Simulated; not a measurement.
# Nb5Tl2, a composed functional: a self-consistent calculation at fixed positions

Program: an electronic-structure code (development build), plane waves with its own PAW datasets. The cell is a crystal's, with a point defect. It was generated, and needn't be a real material.

## Input

Lengths are in Å, energies in eV and positions fractional. Keys for the starting density, mixing and convergence are left out.

```yaml
crystal:
  lattice:
    - [5.271221, 0.054935, 0.013043]
    - [0.054935, 5.324988, 0.007379]
    - [0.013043, 0.007379, 5.228266]
  atoms:
    - { symbol: Nb, position: [0.260619, 0.998673, 0.515866] }
    - { symbol: Nb, position: [0.524594, 0.764781, 0.962062] }
    - { symbol: Nb, position: [0.497862, 0.244827, 0.014444] }
    - { symbol: Nb, position: [0.004587, 0.511987, 0.756513] }
    - { symbol: Nb, position: [0.978741, 0.471782, 0.255066] }
    - { symbol: Tl, position: [0.948025, 0.984506, 0.003157] }
    - { symbol: Tl, position: [0.505509, 0.524841, 0.498461] }
kpoints:
  mp_grid: { grid: [4, 4, 4], shift: [0.5, 0.0, 0.5] }
magnetization:
  spin_polarized: false
scf:
  occupations: { method: fermi_dirac, width: 0.0428 }
  lower_state_search: "off"
hamiltonian:
  pseudopotentials: { kind: paw }
  xc: { exchange: r2scan, correlation: pbesol }
basis:
  ecutwfc: 500
```

## Result

- Free energy: -45794.8758 eV per cell, -6542.1251 eV per atom (its zero depends on the PAW datasets)
- Energy extrapolated to zero smearing: -45794.8539 eV per cell
- Valence electrons: 91
- k-points at the start of the run: 32
- Spin: not polarised

Electrons near each atom are the smooth valence density's integral over a sphere (radii in Å: Nb 1.40, Tl 1.40). The spheres may overlap, only waves up to 11 Å⁻¹ are summed, and the values aren't ionic charges.

| Atom | Electrons |
|---|---|
| Nb 1 | 11.10 |
| Nb 2 | 11.54 |
| Nb 3 | 11.41 |
| Nb 4 | 11.43 |
| Nb 5 | 11.41 |
| Tl 6 | 11.71 |
| Tl 7 | 11.69 |

Long-wave Fourier components of the smooth valence density, as its integral over the cell times exp(-iG·r), in electrons:

| h k l | d, Å | Re | Im |
|---|---|---|---|
| 0 1 0 | 5.324 | -8.82 | 1.63 |
| 1 0 0 | 5.270 | -1.23 | -4.07 |
| 0 0 1 | 5.228 | 10.1 | 2.24 |
| 1 1 0 | 3.785 | -3.30 | -7.97 |
| 0 1 1 | 3.735 | 4.61 | 0.09 |
| 0 1 -1 | 3.725 | 14.4 | -1.52 |
| 1 0 1 | 3.721 | 2.68 | 10.5 |
| 1 -1 0 | 3.707 | -0.36 | -5.32 |
| 1 0 -1 | 3.703 | -1.20 | 13.0 |
| 1 1 1 | 3.074 | -2.10 | 10.6 |
| 1 1 -1 | 3.058 | -2.32 | 12.4 |
| 1 -1 1 | 3.026 | -0.33 | 7.00 |
| 1 -1 -1 | 3.022 | 1.47 | 7.35 |
| 0 2 0 | 2.662 | 17.2 | 1.28 |

This state isn't known to be the ground state.
